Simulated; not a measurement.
# F6CrHg, PBE +U: a self-consistent calculation at fixed positions

Program: an electronic-structure code (development build), plane waves with its own PAW datasets. The cell is strained, with displaced atoms. It was generated, and needn't be a real material.

## Input

Lengths are in Å, energies in eV and positions fractional. Keys for the starting density, mixing and convergence are left out.

```yaml
crystal:
  lattice:
    - [5.242983, -0.0378, 0.016412]
    - [-2.654227, 4.548509, -0.026104]
    - [0.037042, -3.0389, 4.667848]
  atoms:
    - { symbol: F, position: [0.234704, 0.869889, 0.769507] }
    - { symbol: F, position: [0.929257, 0.157189, 0.769841] }
    - { symbol: F, position: [0.604813, 0.540429, 0.773835] }
    - { symbol: F, position: [0.76214, 0.138826, 0.219924] }
    - { symbol: F, position: [0.071794, 0.83923, 0.213136] }
    - { symbol: F, position: [0.381884, 0.45202, 0.204593] }
    - { symbol: Cr, position: [0.99948, 0.983417, 0.977414] }
    - { symbol: Hg, position: [0.503774, 0.015003, 0.502343] }
kpoints:
  mp_grid: { grid: [4, 5, 4], shift: [0.0, 0.5, 0.0] }
magnetization:
  spin_polarized: true
scf:
  occupations: { method: fermi_dirac, width: 0.0132 }
hamiltonian:
  pseudopotentials: { kind: paw }
  xc: pbe
  hubbard:
    projectors: all-electron-ortho-atomic
    sites:
      - { species: Cr, l: d, u_eff: 2.25 }
      - { species: F, l: p, u_eff: 0.0 }
    v: [{ species: [Cr, F], l: [d, p], v: 1.33, r_cut: 2.17 }]
basis:
  ecutwfc: 420
```

## Result

- Free energy: -22040.4836 eV per cell, -2755.0604 eV per atom (its zero depends on the PAW datasets)
- Energy extrapolated to zero smearing: -22040.4836 eV per cell
- Valence electrons: 76
- k-points at the start of the run: 42
- Spin: collinear
- Total spin moment of the cell: about 2.0 μB

Electrons near each atom are the smooth valence density's integral over a sphere (radii in Å: F 0.96, Cr 1.40, Hg 1.40). The spheres may overlap, only waves up to 11 Å⁻¹ are summed, and the values aren't ionic charges. The spin moments are the program's own, from other spheres that don't overlap.

| Atom | Electrons | Spin moment, μB |
|---|---|---|
| F 1 | 6.71 | 0.02 |
| F 2 | 6.67 | 0.00 |
| F 3 | 6.68 | 0.00 |
| F 4 | 6.67 | 0.00 |
| F 5 | 6.66 | 0.00 |
| F 6 | 6.66 | 0.00 |
| Cr 7 | 14.22 | 1.60 |
| Hg 8 | 18.46 | -0.01 |

Long-wave Fourier components of the smooth valence density, as its integral over the cell times exp(-iG·r), in electrons:

| h k l | d, Å | Re | Im |
|---|---|---|---|
| 0 0 1 | 4.656 | 2.11 | 2.11 |
| 1 -1 0 | 4.328 | -0.24 | -2.28 |
| 0 1 -1 | 4.318 | -2.42 | 0.54 |
| 1 0 0 | 4.293 | -1.76 | 0.00 |
| 1 -1 1 | 3.838 | 27.9 | 1.94 |
| 0 1 0 | 3.786 | 27.5 | -0.75 |
| 1 0 -1 | 3.786 | 25.6 | -1.84 |
| 0 1 -2 | 2.776 | 17.9 | -2.25 |
| 1 0 1 | 2.763 | 19.5 | 0.20 |
| 1 -1 -1 | 2.761 | 19.6 | -1.74 |
| 1 -2 1 | 2.633 | 6.20 | 0.52 |
| 2 -1 0 | 2.621 | 4.01 | -0.88 |
| 1 1 -1 | 2.600 | 4.11 | -1.00 |
| 1 -1 2 | 2.393 | -4.71 | 0.52 |

This state isn't known to be the ground state.
